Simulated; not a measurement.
# RbF3Co, r2SCAN +U: a self-consistent calculation at fixed positions

Program: an electronic-structure code (development build), plane waves with its own PAW datasets. The cell is a known structure type with other elements put in, then strained and with its atoms displaced. It was generated, and needn't be a real material.

## Input

Lengths are in Å, energies in eV and positions fractional. Keys for the starting density, mixing and convergence are left out.

```yaml
crystal:
  lattice:
    - [4.047781, -0.015915, -0.010214]
    - [-0.015915, 4.118681, 0.021257]
    - [-0.010214, 0.021257, 4.074251]
  atoms:
    - { symbol: Rb, position: [0.981367, 0.983388, 0.005975] }
    - { symbol: F, position: [0.966707, 0.543986, 0.464401] }
    - { symbol: F, position: [0.507708, 0.040068, 0.473993] }
    - { symbol: F, position: [0.491543, 0.525501, 0.996306] }
    - { symbol: Co, position: [0.500699, 0.528086, 0.574651] }
kpoints:
  mp_grid: { grid: [5, 5, 5], shift: [0.0, 0.0, 0.5] }
magnetization:
  spin_polarized: true
scf:
  occupations: { method: fermi_dirac, width: 0.062 }
hamiltonian:
  pseudopotentials: { kind: paw }
  xc: r2scan
  hubbard:
    projectors: all-electron-ortho-atomic
    sites: [{ species: Co, l: d, u_eff: 5.04 }]
basis:
  ecutwfc: 500
```

## Result

- Free energy: -10841.6185 eV per cell, -2168.3237 eV per atom (its zero depends on the PAW datasets)
- Energy extrapolated to zero smearing: -10841.6185 eV per cell
- Valence electrons: 47
- k-points at the start of the run: 63
- Spin: collinear
- Total spin moment of the cell: about 3.0 μB

Electrons near each atom are the smooth valence density's integral over a sphere (radii in Å: Rb 1.40, F 0.96, Co 1.39). The spheres may overlap, only waves up to 11 Å⁻¹ are summed, and the values aren't ionic charges. The spin moments are the program's own, from other spheres that don't overlap.

| Atom | Electrons | Spin moment, μB |
|---|---|---|
| Rb 1 | 7.52 | 0.00 |
| F 2 | 6.77 | 0.04 |
| F 3 | 6.76 | 0.04 |
| F 4 | 6.85 | 0.05 |
| Co 5 | 16.87 | 2.44 |

Eigenvalues of the Hubbard occupation matrices (spin up; spin down):

- Co 5 3d: 0.99 1.00 1.00 1.00 1.00; 0.04 0.07 0.09 1.00 1.00

Long-wave Fourier components of the smooth valence density, as its integral over the cell times exp(-iG·r), in electrons:

| h k l | d, Å | Re | Im |
|---|---|---|---|
| 0 1 0 | 4.118 | -14.1 | 4.19 |
| 0 0 1 | 4.074 | -12.8 | 3.84 |
| 1 0 0 | 4.048 | -14.6 | 1.99 |
| 0 1 1 | 2.912 | 8.34 | -6.15 |
| 1 -1 0 | 2.898 | 11.2 | -0.35 |
| 0 1 -1 | 2.881 | 10.1 | 4.66 |
| 1 0 -1 | 2.879 | 9.22 | 4.84 |
| 1 1 0 | 2.876 | 10.6 | 0.07 |
| 1 0 1 | 2.864 | 9.78 | -7.31 |
| 1 -1 -1 | 2.374 | 8.07 | -4.10 |
| 1 1 1 | 2.353 | 8.12 | 6.82 |
| 1 -1 1 | 2.349 | 4.92 | 9.00 |
| 1 1 -1 | 2.345 | 5.66 | -6.47 |
| 0 2 0 | 2.059 | 22.3 | -8.48 |

This state isn't known to be the ground state.
